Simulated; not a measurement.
# CaSn, PBE: a self-consistent calculation at fixed positions

Program: an electronic-structure code (development build), plane waves with its own PAW datasets. The cell is a known structure type with other elements put in, then strained and with its atoms displaced. It was generated, and needn't be a real material.

## Input

Lengths are in Å, energies in eV and positions fractional. Keys for the starting density, mixing and convergence are left out.

```yaml
crystal:
  lattice:
    - [-0.000473, 3.177581, 3.047484]
    - [3.052365, -0.002757, 3.049768]
    - [3.074668, 3.202168, -0.02506]
  atoms:
    - { symbol: Ca, position: [0.015562, 0.995322, 0.98816] }
    - { symbol: Sn, position: [0.524459, 0.488083, 0.476322] }
kpoints:
  mp_grid: { grid: [5, 5, 5], shift: [0.0, 0.5, 0.5] }
magnetization:
  spin_polarized: false
scf:
  occupations: { method: fermi_dirac }
  lower_state_search: "off"
hamiltonian:
  pseudopotentials: { kind: paw }
  xc: pbe
basis:
  ecutwfc: 420
```

## Result

- Free energy: -7841.3293 eV per cell, -3920.6647 eV per atom (its zero depends on the PAW datasets)
- Energy extrapolated to zero smearing: -7841.2744 eV per cell
- Valence electrons: 24
- k-points at the start of the run: 63
- Spin: not polarised

Electrons near each atom are the smooth valence density's integral over a sphere (radii in Å: Ca 1.40, Sn 1.40). The spheres may overlap, only waves up to 11 Å⁻¹ are summed, and the values aren't ionic charges.

| Atom | Electrons |
|---|---|
| Ca 1 | 8.51 |
| Sn 2 | 12.28 |

Long-wave Fourier components of the smooth valence density, as its integral over the cell times exp(-iG·r), in electrons:

| h k l | d, Å | Re | Im |
|---|---|---|---|
| 0 0 1 | 3.611 | -2.89 | -0.92 |
| 0 1 0 | 3.577 | -2.94 | -0.51 |
| 1 0 0 | 3.574 | -2.88 | 0.81 |
| 1 1 1 | 3.572 | -2.94 | -0.62 |
| 1 0 1 | 3.191 | 14.4 | -0.18 |
| 0 1 1 | 3.064 | 13.7 | 2.42 |
| 1 1 0 | 3.061 | 13.9 | -1.04 |
| 0 1 -1 | 2.219 | 10.1 | -0.63 |
| 1 1 2 | 2.218 | 9.93 | 1.62 |
| 1 -1 0 | 2.202 | 9.83 | -1.86 |
| 2 1 1 | 2.200 | 9.98 | -0.87 |
| 1 0 -1 | 2.173 | 9.51 | -2.42 |
| 1 2 1 | 2.157 | 9.70 | 0.97 |
| 1 0 2 | 1.919 | -1.45 | -0.53 |

This state isn't known to be the ground state.
